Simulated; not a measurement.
# Cl7Mg2Se3, r2SCAN: a self-consistent calculation at fixed positions

Program: an electronic-structure code (development build), plane waves with its own PAW datasets. The cell is a known structure type with other elements put in, at an estimated volume. It was generated, and needn't be a real material.

## Input

Lengths are in Å, energies in eV and positions fractional. Keys for the starting density, mixing and convergence are left out.

```yaml
crystal:
  lattice:
    - [0.0, 4.746915, 0.0]
    - [4.746915, 0.0, 0.0]
    - [2.373457, 2.373457, -12.360778]
  atoms:
    - { symbol: Cl, position: [0.5, 0.5, 0.0] }
    - { symbol: Cl, position: [0.6002, 0.1002, 0.7996] }
    - { symbol: Cl, position: [0.1002, 0.6002, 0.7996] }
    - { symbol: Cl, position: [0.3998, 0.8998, 0.2004] }
    - { symbol: Cl, position: [0.8998, 0.3998, 0.2004] }
    - { symbol: Mg, position: [0.4021, 0.4021, 0.1958] }
    - { symbol: Mg, position: [0.5979, 0.5979, 0.8042] }
    - { symbol: Se, position: [0.1899, 0.1899, 0.6202] }
    - { symbol: Se, position: [0.8101, 0.8101, 0.3798] }
    - { symbol: Cl, position: [0.3091, 0.3091, 0.3818] }
    - { symbol: Cl, position: [0.6909, 0.6909, 0.6182] }
    - { symbol: Se, position: [0.0, 0.0, 0.0] }
kpoints:
  mp_grid: { grid: [4, 4, 2], shift: [0.0, 0.0, 0.5] }
magnetization:
  spin_polarized: false
scf:
  occupations: { method: fermi_dirac }
  lower_state_search: "off"
hamiltonian:
  pseudopotentials: { kind: paw }
  xc: r2scan
basis:
  ecutwfc: 500
```

## Result

- Free energy: -27876.6913 eV per cell, -2323.0576 eV per atom (its zero depends on the PAW datasets)
- Energy extrapolated to zero smearing: -27876.4228 eV per cell
- Valence electrons: 117
- k-points at the start of the run: 10
- Spin: not polarised

Electrons near each atom are the smooth valence density's integral over a sphere (radii in Å: Cl 1.28, Mg 1.40, Se 1.40). The spheres may overlap, only waves up to 11 Å⁻¹ are summed, and the values aren't ionic charges.

| Atom | Electrons |
|---|---|
| Cl 1 | 6.22 |
| Cl 2 | 6.24 |
| Cl 3 | 6.24 |
| Cl 4 | 6.24 |
| Cl 5 | 6.24 |
| Mg 6 | 9.38 |
| Mg 7 | 9.38 |
| Se 8 | 14.37 |
| Se 9 | 14.37 |
| Cl 10 | 6.13 |
| Cl 11 | 6.13 |
| Se 12 | 14.39 |

Long-wave Fourier components of the smooth valence density, as its integral over the cell times exp(-iG·r), in electrons:

| h k l | d, Å | Re | Im |
|---|---|---|---|
| 0 0 1 | 12.361 | 4.44 | 0.00 |
| 0 0 2 | 6.180 | -10.1 | 0.00 |
| 0 1 0 | 4.662 | 0.48 | 0.00 |
| 1 0 0 | 4.662 | 0.48 | 0.00 |
| 0 1 1 | 4.662 | 0.48 | 0.00 |
| 1 0 1 | 4.662 | 0.48 | 0.00 |
| 0 0 3 | 4.120 | 10.6 | 0.00 |
| 0 1 -1 | 4.113 | -2.06 | 0.00 |
| 1 0 -1 | 4.113 | -2.06 | 0.00 |
| 0 1 2 | 4.113 | -2.06 | 0.00 |
| 1 0 2 | 4.113 | -2.06 | 0.00 |
| 0 1 3 | 3.424 | 36.4 | 0.00 |
| 0 1 -2 | 3.424 | 36.4 | 0.00 |
| 1 0 3 | 3.424 | 36.4 | 0.00 |

This state isn't known to be the ground state.
